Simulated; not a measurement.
# Se6PdTa2, B3LYP: a self-consistent calculation at fixed positions

Program: an electronic-structure code (development build), plane waves with its own PAW datasets. The cell is a known structure type with other elements put in, at an estimated volume. It was generated, and needn't be a real material.

## Input

Lengths are in Å, energies in eV and positions fractional. Keys for the starting density, mixing and convergence are left out.

```yaml
crystal:
  lattice:
    - [0.0, 3.419207, 0.0]
    - [6.158647, -1.709603, 0.0]
    - [-1.643372, 1.709603, -9.390435]
  atoms:
    - { symbol: Se, position: [0.01129, 0.78154, 0.75896] }
    - { symbol: Se, position: [0.98871, 0.21846, 0.24104] }
    - { symbol: Pd, position: [0.0, 0.0, 0.0] }
    - { symbol: Se, position: [0.78096, 0.68914, 0.12722] }
    - { symbol: Se, position: [0.21904, 0.31086, 0.87278] }
    - { symbol: Ta, position: [0.31514, 0.92395, 0.29367] }
    - { symbol: Ta, position: [0.68486, 0.07605, 0.70633] }
    - { symbol: Se, position: [0.34127, 0.22245, 0.53991] }
    - { symbol: Se, position: [0.65873, 0.77755, 0.46009] }
kpoints:
  mp_grid: { grid: [4, 2, 1], shift: [0, 0, 0] }
magnetization:
  spin_polarized: false
scf:
  occupations: { method: gaussian, width: 0.0604 }
hamiltonian:
  pseudopotentials: { kind: paw }
  xc: b3lyp
basis:
  ecutwfc: 420
```

## Result

The hybrid ran on the mesh above. Its free energy and density were then corrected to a 6×3×2 mesh, by adding the change that a BLYP run showed between the two meshes.

- Free energy: -59756.0692 eV per cell, -6639.5632 eV per atom (its zero depends on the PAW datasets)
- Valence electrons: 140
- k-points at the start of the run: 6
- Spin: not polarised

Electrons near each atom are the smooth valence density's integral over a sphere (radii in Å: Se 1.40, Pd 1.40, Ta 1.40). The spheres may overlap, only waves up to 11 Å⁻¹ are summed, and the values aren't ionic charges.

| Atom | Electrons |
|---|---|
| Se 1 | 15.20 |
| Se 2 | 15.20 |
| Pd 3 | 17.50 |
| Se 4 | 15.20 |
| Se 5 | 15.20 |
| Ta 6 | 11.21 |
| Ta 7 | 11.21 |
| Se 8 | 15.22 |
| Se 9 | 15.22 |

Long-wave Fourier components of the smooth valence density, as its integral over the cell times exp(-iG·r), in electrons:

| h k l | d, Å | Re | Im |
|---|---|---|---|
| 0 0 1 | 9.390 | 4.03 | 0.00 |
| 0 1 0 | 6.066 | 34.8 | 0.00 |
| 0 1 -1 | 5.550 | -8.12 | 0.00 |
| 0 1 1 | 4.737 | 5.60 | 0.00 |
| 0 0 2 | 4.695 | -5.07 | 0.00 |
| 0 1 -2 | 4.068 | -4.48 | 0.00 |
| 0 1 2 | 3.437 | 5.09 | 0.00 |
| 1 -1 1 | 3.268 | 21.6 | 0.00 |
| 1 0 0 | 3.268 | 21.6 | 0.00 |
| 1 0 1 | 3.216 | 40.2 | 0.00 |
| 1 -1 0 | 3.216 | 40.2 | 0.00 |
| 0 0 3 | 3.130 | -14.6 | 0.00 |
| 0 2 -1 | 3.044 | 24.6 | 0.00 |
| 0 2 0 | 3.033 | -37.4 | 0.00 |

This state isn't known to be the ground state.
